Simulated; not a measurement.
# La2Cu8P6, r2SCAN: a self-consistent calculation at fixed positions

Program: an electronic-structure code (development build), plane waves with its own PAW datasets. The cell is strained, with displaced atoms. It was generated, and needn't be a real material.

## Input

Lengths are in Å, energies in eV and positions fractional. Keys for the starting density, mixing and convergence are left out.

```yaml
crystal:
  lattice:
    - [5.902356, 0.005016, -0.000496]
    - [0.005016, 5.904935, -0.00089]
    - [-0.00063, -0.001131, 7.490877]
  atoms:
    - { symbol: La, position: [0.256763, 0.247311, 0.02007] }
    - { symbol: La, position: [0.749888, 0.755385, 0.974369] }
    - { symbol: Cu, position: [0.482076, 0.012115, 0.672465] }
    - { symbol: Cu, position: [0.479455, 0.4813, 0.669737] }
    - { symbol: Cu, position: [0.021211, 0.484895, 0.673175] }
    - { symbol: Cu, position: [0.013591, 0.013777, 0.669398] }
    - { symbol: Cu, position: [0.97949, 0.983329, 0.326183] }
    - { symbol: Cu, position: [0.987342, 0.524885, 0.331127] }
    - { symbol: Cu, position: [0.519464, 0.514117, 0.325048] }
    - { symbol: Cu, position: [0.522923, 0.984163, 0.323139] }
    - { symbol: P, position: [0.747024, 0.257624, 0.853877] }
    - { symbol: P, position: [0.247095, 0.746771, 0.845459] }
    - { symbol: P, position: [0.24897, 0.747817, 0.157416] }
    - { symbol: P, position: [0.746731, 0.238592, 0.154768] }
    - { symbol: P, position: [0.253409, 0.25109, 0.472406] }
    - { symbol: P, position: [0.748903, 0.747488, 0.521446] }
kpoints:
  mp_grid: { grid: [3, 3, 3], shift: [0.5, 0.5, 0.0] }
magnetization:
  spin_polarized: false
scf:
  occupations: { method: fermi_dirac }
  lower_state_search: "off"
hamiltonian:
  pseudopotentials: { kind: paw }
  xc: r2scan
basis:
  ecutwfc: 500
```

## Result

- Free energy: -70142.9235 eV per cell, -4383.9327 eV per atom (its zero depends on the PAW datasets)
- Energy extrapolated to zero smearing: -70142.8831 eV per cell
- Valence electrons: 204
- k-points at the start of the run: 14
- Spin: not polarised

Electrons near each atom are the smooth valence density's integral over a sphere (radii in Å: La 1.40, Cu 1.40, P 1.39). The spheres may overlap, only waves up to 11 Å⁻¹ are summed, and the values aren't ionic charges.

| Atom | Electrons |
|---|---|
| La 1 | 8.22 |
| La 2 | 8.23 |
| Cu 3 | 18.62 |
| Cu 4 | 18.67 |
| Cu 5 | 18.65 |
| Cu 6 | 18.62 |
| Cu 7 | 18.70 |
| Cu 8 | 18.68 |
| Cu 9 | 18.68 |
| Cu 10 | 18.71 |
| P 11 | 4.76 |
| P 12 | 4.77 |
| P 13 | 4.76 |
| P 14 | 4.83 |
| P 15 | 4.76 |
| P 16 | 4.79 |

Long-wave Fourier components of the smooth valence density, as its integral over the cell times exp(-iG·r), in electrons:

| h k l | d, Å | Re | Im |
|---|---|---|---|
| 0 0 1 | 7.491 | -48.5 | -0.53 |
| 0 1 0 | 5.905 | 0.47 | 1.30 |
| 1 0 0 | 5.902 | -0.37 | 0.26 |
| 0 1 -1 | 4.638 | -8.29 | -0.03 |
| 0 1 1 | 4.637 | 9.99 | -1.46 |
| 1 0 -1 | 4.636 | -12.1 | -0.33 |
| 1 0 1 | 4.636 | 9.83 | 0.64 |
| 1 1 0 | 4.178 | -8.01 | 4.34 |
| 1 -1 0 | 4.171 | 8.16 | 0.56 |
| 0 0 2 | 3.745 | -59.4 | -0.42 |
| 1 1 -1 | 3.649 | -0.60 | -0.57 |
| 1 1 1 | 3.648 | 1.74 | -1.78 |
| 1 -1 1 | 3.644 | -1.75 | -0.72 |
| 1 -1 -1 | 3.644 | -0.79 | 0.15 |

This state isn't known to be the ground state.
